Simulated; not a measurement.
# HoSb, PBE: a self-consistent calculation at fixed positions

Program: an electronic-structure code (development build), plane waves with its own PAW datasets. The cell is a known structure type with other elements put in, then strained and with its atoms displaced. It was generated, and needn't be a real material.

## Input

Lengths are in Å, energies in eV and positions fractional. Keys for the starting density, mixing and convergence are left out.

```yaml
crystal:
  lattice:
    - [0.035257, 3.084007, 3.005879]
    - [2.977709, 0.078912, 2.962224]
    - [2.957972, 3.020615, 0.098649]
  atoms:
    - { symbol: Ho, position: [0.488594, 0.44064, 0.516626] }
    - { symbol: Sb, position: [0.993124, 0.039733, 0.98079] }
kpoints:
  mp_grid: { grid: [5, 5, 5], shift: [0.5, 0.5, 0.5] }
magnetization:
  spin_polarized: false
scf:
  occupations: { method: fermi_dirac, width: 0.0293 }
  lower_state_search: "off"
hamiltonian:
  pseudopotentials: { kind: paw }
  xc: pbe
basis:
  ecutwfc: 420
```

## Result

- Free energy: -17802.2481 eV per cell, -8901.1241 eV per atom (its zero depends on the PAW datasets)
- Energy extrapolated to zero smearing: -17802.1932 eV per cell
- Valence electrons: 36
- k-points at the start of the run: 63
- Spin: not polarised

Electrons near each atom are the smooth valence density's integral over a sphere (radii in Å: Ho 1.40, Sb 1.40). The spheres may overlap, only waves up to 11 Å⁻¹ are summed, and the values aren't ionic charges.

| Atom | Electrons |
|---|---|
| Ho 1 | 19.12 |
| Sb 2 | 13.42 |

Long-wave Fourier components of the smooth valence density, as its integral over the cell times exp(-iG·r), in electrons:

| h k l | d, Å | Re | Im |
|---|---|---|---|
| 1 1 1 | 3.506 | -4.05 | -5.88 |
| 1 0 0 | 3.450 | -4.83 | -0.64 |
| 0 1 0 | 3.385 | -4.11 | -7.81 |
| 0 0 1 | 3.353 | -4.81 | 2.70 |
| 1 0 1 | 3.010 | 22.4 | 1.02 |
| 0 1 1 | 2.950 | 21.6 | 2.41 |
| 1 1 0 | 2.932 | 20.5 | 3.92 |
| 2 1 1 | 2.152 | 15.7 | 3.82 |
| 1 1 2 | 2.112 | 15.9 | 2.56 |
| 1 -1 0 | 2.102 | 15.4 | -1.18 |
| 1 2 1 | 2.099 | 13.3 | 4.49 |
| 1 0 -1 | 2.061 | 15.6 | 1.24 |
| 0 1 -1 | 2.052 | 14.2 | 2.29 |
| 2 1 2 | 1.837 | -2.87 | -2.21 |

This state isn't known to be the ground state.
